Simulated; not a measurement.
# KErS2, a composed functional: a self-consistent calculation at fixed positions

Program: an electronic-structure code (development build), plane waves with its own PAW datasets. The cell matches entry 2020014 of the Crystallography Open Database, at 1.017 times its volume per atom.

## Input

Lengths are in Å, energies in eV and positions fractional. Keys for the starting density, mixing and convergence are left out.

```yaml
crystal:
  lattice:
    - [2.008137, 3.478193, 0.0]
    - [-2.008137, 3.478193, 0.0]
    - [-2.008137, 1.159394, 7.330235]
  atoms:
    - { symbol: K, position: [0.0, 0.0, 0.0] }
    - { symbol: Er, position: [0.5, 0.0, 0.5] }
    - { symbol: S, position: [0.23407, 0.53186, 0.70221] }
    - { symbol: S, position: [0.76593, 0.46814, 0.29779] }
kpoints:
  mp_grid: { grid: [5, 5, 3], shift: [0.0, 0.0, 0.0] }
magnetization:
  spin_polarized: false
scf:
  occupations: { method: tetrahedron }
  lower_state_search: "off"
hamiltonian:
  pseudopotentials: { kind: paw }
  xc: { exchange: { rpw86: 0.75, pbe: 0.25 }, correlation: pbe }
basis:
  ecutwfc: 420
```

## Result

- Free energy: -15519.7985 eV per cell, -3879.9496 eV per atom (its zero depends on the PAW datasets)
- Valence electrons: 43
- k-points at the start of the run: 24
- Spin: not polarised

Electrons near each atom are the smooth valence density's integral over a sphere (radii in Å: K 1.40, Er 1.40, S 1.32). The spheres may overlap, only waves up to 11 Å⁻¹ are summed, and the values aren't ionic charges.

| Atom | Electrons |
|---|---|
| K 1 | 7.86 |
| Er 2 | 19.95 |
| S 3 | 5.36 |
| S 4 | 5.36 |

Long-wave Fourier components of the smooth valence density, as its integral over the cell times exp(-iG·r), in electrons:

| h k l | d, Å | Re | Im |
|---|---|---|---|
| 0 0 1 | 7.330 | -15.4 | 0.00 |
| 0 0 2 | 3.665 | 16.2 | 0.00 |
| 0 1 1 | 3.436 | -9.34 | 0.00 |
| 1 0 0 | 3.436 | -9.34 | 0.00 |
| 1 1 0 | 3.436 | -9.34 | 0.00 |
| 0 1 0 | 3.316 | 14.7 | 0.00 |
| 1 0 -1 | 3.316 | 14.7 | 0.00 |
| 1 1 1 | 3.316 | 14.7 | 0.00 |
| 0 1 2 | 2.939 | 24.1 | 0.00 |
| 1 0 1 | 2.939 | 24.1 | 0.00 |
| 1 1 -1 | 2.939 | 24.1 | 0.00 |
| 0 1 -1 | 2.728 | -6.84 | 0.00 |
| 1 1 2 | 2.728 | -6.84 | 0.00 |
| 1 0 -2 | 2.728 | -6.84 | 0.00 |

This state isn't known to be the ground state.
